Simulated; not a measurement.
# Si4N4O2, HSE06: a self-consistent calculation at fixed positions

Program: an electronic-structure code (development build), plane waves with its own PAW datasets. The cell is a known structure type with other elements put in, then strained and with its atoms displaced. It was generated, and needn't be a real material.

## Input

Lengths are in Å, energies in eV and positions fractional. Keys for the starting density, mixing and convergence are left out.

```yaml
crystal:
  lattice:
    - [4.620397, 2.828375, -0.076967]
    - [4.616571, -2.822176, -0.043301]
    - [0.065921, 0.029902, -5.10936]
  atoms:
    - { symbol: Si, position: [0.328844, 0.019725, 0.637052] }
    - { symbol: Si, position: [0.679276, 0.956608, 0.137953] }
    - { symbol: Si, position: [0.968806, 0.679518, 0.653549] }
    - { symbol: Si, position: [0.042484, 0.326608, 0.145037] }
    - { symbol: "N", position: [0.338458, 0.045968, 0.313281] }
    - { symbol: "N", position: [0.641618, 0.949552, 0.796071] }
    - { symbol: "N", position: [0.94321, 0.652682, 0.318129] }
    - { symbol: "N", position: [0.052637, 0.331088, 0.786867] }
    - { symbol: O, position: [0.267519, 0.744717, 0.770254] }
    - { symbol: O, position: [0.726357, 0.267593, 0.273945] }
kpoints:
  mp_grid: { grid: [2, 2, 2], shift: [0, 0, 0] }
magnetization:
  spin_polarized: false
scf:
  occupations: { method: fermi_dirac, width: 0.0361 }
hamiltonian:
  pseudopotentials: { kind: paw }
  xc: hse06
basis:
  ecutwfc: 420
```

## Result

The hybrid ran on the mesh above. Its free energy and density were then corrected to a 4×4×4 mesh, by adding the change that a PBE run showed between the two meshes.

- Free energy: -5221.8100 eV per cell, -522.1810 eV per atom (its zero depends on the PAW datasets)
- Valence electrons: 48
- k-points at the start of the run: 8
- Spin: not polarised

Electrons near each atom are the smooth valence density's integral over a sphere (radii in Å: Si 1.40, N 1.02, O 0.95). The spheres may overlap, only waves up to 11 Å⁻¹ are summed, and the values aren't ionic charges.

| Atom | Electrons |
|---|---|
| Si 1 | 5.30 |
| Si 2 | 4.35 |
| Si 3 | 4.58 |
| Si 4 | 4.31 |
| N 5 | 5.21 |
| N 6 | 5.19 |
| N 7 | 5.17 |
| N 8 | 5.11 |
| O 9 | 5.71 |
| O 10 | 5.60 |

Long-wave Fourier components of the smooth valence density, as its integral over the cell times exp(-iG·r), in electrons:

| h k l | d, Å | Re | Im |
|---|---|---|---|
| 0 0 1 | 5.108 | -1.38 | 0.52 |
| 1 0 0 | 4.822 | 3.90 | -0.33 |
| 0 1 0 | 4.817 | 5.16 | 0.19 |
| 1 1 0 | 4.617 | -7.89 | -1.21 |
| 1 0 1 | 3.548 | 6.94 | 1.09 |
| 0 1 1 | 3.511 | -6.98 | -0.29 |
| 0 1 -1 | 3.498 | 7.10 | -1.65 |
| 1 1 1 | 3.470 | 1.27 | -0.08 |
| 1 0 -1 | 3.466 | -7.74 | 1.04 |
| 1 1 -1 | 3.382 | 0.01 | 0.38 |
| 1 -1 0 | 2.825 | -12.8 | -0.54 |
| 2 1 0 | 2.704 | -9.40 | -0.42 |
| 1 2 0 | 2.702 | -8.29 | -0.72 |
| 0 0 2 | 2.554 | -17.7 | 7.90 |

This state isn't known to be the ground state.
